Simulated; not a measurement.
# KLaPt2, PBE: a self-consistent calculation at fixed positions

Program: an electronic-structure code (development build), plane waves with its own PAW datasets. The cell is a known structure type with other elements put in, at an estimated volume. It was generated, and needn't be a real material.

## Input

Lengths are in Å, energies in eV and positions fractional. Keys for the starting density, mixing and convergence are left out.

```yaml
crystal:
  lattice:
    - [3.884087, 0.0, 0.0]
    - [-1.942043, 3.363724, 0.0]
    - [-1.942043, 1.121241, 6.546964]
  atoms:
    - { symbol: K, position: [0.0, 0.0, 0.0] }
    - { symbol: La, position: [0.5, 0.5, 0.5] }
    - { symbol: Pt, position: [0.24, 0.76, 0.72] }
    - { symbol: Pt, position: [0.76, 0.24, 0.28] }
kpoints:
  mp_grid: { grid: [5, 5, 3], shift: [0.0, 0.0, 0.5] }
magnetization:
  spin_polarized: false
scf:
  occupations: { method: fermi_dirac }
  lower_state_search: "off"
hamiltonian:
  pseudopotentials: { kind: paw }
  xc: pbe
basis:
  ecutwfc: 420
```

## Result

- Free energy: -32833.6072 eV per cell, -8208.4018 eV per atom (its zero depends on the PAW datasets)
- Energy extrapolated to zero smearing: -32833.6056 eV per cell
- Valence electrons: 56
- k-points at the start of the run: 24
- Spin: not polarised

Electrons near each atom are the smooth valence density's integral over a sphere (radii in Å: K 1.40, La 1.40, Pt 1.40). The spheres may overlap, only waves up to 11 Å⁻¹ are summed, and the values aren't ionic charges.

| Atom | Electrons |
|---|---|
| K 1 | 8.11 |
| La 2 | 8.79 |
| Pt 3 | 17.26 |
| Pt 4 | 17.26 |

Long-wave Fourier components of the smooth valence density, as its integral over the cell times exp(-iG·r), in electrons:

| h k l | d, Å | Re | Im |
|---|---|---|---|
| 0 0 1 | 6.547 | -7.02 | 0.00 |
| 0 1 0 | 3.316 | 2.27 | 0.00 |
| 1 -1 -1 | 3.316 | 2.27 | 0.00 |
| 1 0 0 | 3.316 | 2.27 | 0.00 |
| 0 0 2 | 3.273 | -11.8 | 0.00 |
| 0 1 1 | 3.182 | -13.1 | 0.00 |
| 1 -1 0 | 3.182 | -13.1 | 0.00 |
| 1 0 -1 | 3.182 | -13.1 | 0.00 |
| 0 1 -1 | 2.775 | 27.9 | 0.00 |
| 1 -1 -2 | 2.775 | 27.9 | 0.00 |
| 1 0 1 | 2.775 | 27.9 | 0.00 |
| 0 1 2 | 2.555 | 7.10 | 0.00 |
| 1 -1 1 | 2.555 | 7.10 | 0.00 |
| 1 0 -2 | 2.555 | 7.10 | 0.00 |

This state isn't known to be the ground state.
